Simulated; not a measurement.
# Na6Mo2O6N2, PBE: a self-consistent calculation at fixed positions

Program: an electronic-structure code (development build), plane waves with its own PAW datasets. The cell is a slab in vacuum. It was generated, and needn't be a real material.

## Input

Lengths are in Å, energies in eV and positions fractional. Keys for the starting density, mixing and convergence are left out.

```yaml
crystal:
  lattice:
    - [8.27418, 0.0, 0.0]
    - [-0.047531, -7.284787, 0.0]
    - [0.0, 0.0, 12.445547]
  atoms:
    - { symbol: Na, position: [0.515368, 0.267542, 0.137322] }
    - { symbol: Na, position: [0.906996, 0.263774, 0.186002] }
    - { symbol: Na, position: [0.479906, 0.782173, 0.141024] }
    - { symbol: Na, position: [0.922501, 0.721317, 0.170972] }
    - { symbol: Mo, position: [0.255546, 0.962578, 0.313576] }
    - { symbol: Mo, position: [0.192634, 0.480445, 0.024296] }
    - { symbol: O, position: [0.101706, 0.219324, 0.29469] }
    - { symbol: O, position: [0.691468, 0.281913, 0.278069] }
    - { symbol: O, position: [0.118257, 0.793859, 0.325856] }
    - { symbol: O, position: [0.67163, 0.70231, 0.268257] }
    - { symbol: Na, position: [0.234362, 0.47964, 0.300134] }
    - { symbol: Na, position: [0.171673, 0.998329, 0.010681] }
    - { symbol: "N", position: [0.354093, 0.502801, 0.150022] }
    - { symbol: "N", position: [0.92976, 0.005622, 0.095141] }
    - { symbol: O, position: [0.335816, 0.981336, 0.161251] }
    - { symbol: O, position: [0.018007, 0.503069, 0.089963] }
kpoints:
  mp_grid: { grid: [2, 3, 1], shift: [0.5, 0.5, 0.0] }
magnetization:
  spin_polarized: false
scf:
  occupations: { method: fermi_dirac }
  lower_state_search: "off"
hamiltonian:
  pseudopotentials: { kind: paw }
  xc: pbe
basis:
  ecutwfc: 420
```

## Result

- Free energy: -22986.4169 eV per cell, -1436.6511 eV per atom (its zero depends on the PAW datasets)
- Energy extrapolated to zero smearing: -22986.0371 eV per cell
- Valence electrons: 128
- k-points at the start of the run: 3
- Spin: not polarised

Electrons near each atom are the smooth valence density's integral over a sphere (radii in Å: Na 1.40, Mo 1.40, O 0.95, N 1.02). The spheres may overlap, only waves up to 11 Å⁻¹ are summed, and the values aren't ionic charges.

| Atom | Electrons |
|---|---|
| Na 1 | 8.39 |
| Na 2 | 8.65 |
| Na 3 | 8.75 |
| Na 4 | 8.50 |
| Mo 5 | 13.07 |
| Mo 6 | 13.19 |
| O 7 | 5.43 |
| O 8 | 5.30 |
| O 9 | 5.75 |
| O 10 | 5.28 |
| Na 11 | 8.46 |
| Na 12 | 8.33 |
| N 13 | 4.60 |
| N 14 | 4.35 |
| O 15 | 5.59 |
| O 16 | 5.81 |

Long-wave Fourier components of the smooth valence density, as its integral over the cell times exp(-iG·r), in electrons:

| h k l | d, Å | Re | Im |
|---|---|---|---|
| 0 0 1 | 12.445 | 41.7 | -90.5 |
| 1 0 0 | 8.274 | 15.0 | -35.6 |
| 0 1 0 | 7.285 | -1.82 | 0.46 |
| 1 0 1 | 6.890 | -10.0 | -16.1 |
| 1 0 -1 | 6.890 | 22.8 | -5.16 |
| 0 1 1 | 6.287 | -6.38 | -2.33 |
| 0 1 -1 | 6.287 | -7.86 | -1.29 |
| 0 0 2 | 6.223 | -27.5 | -28.5 |
| 1 -1 0 | 5.485 | -6.15 | -1.70 |
| 1 1 0 | 5.450 | 2.33 | -5.42 |
| 1 -1 1 | 5.019 | -5.41 | 12.6 |
| 1 -1 -1 | 5.019 | 2.56 | 1.79 |
| 1 1 1 | 4.992 | -12.4 | 3.68 |
| 1 1 -1 | 4.992 | 3.77 | 9.56 |

This state isn't known to be the ground state.
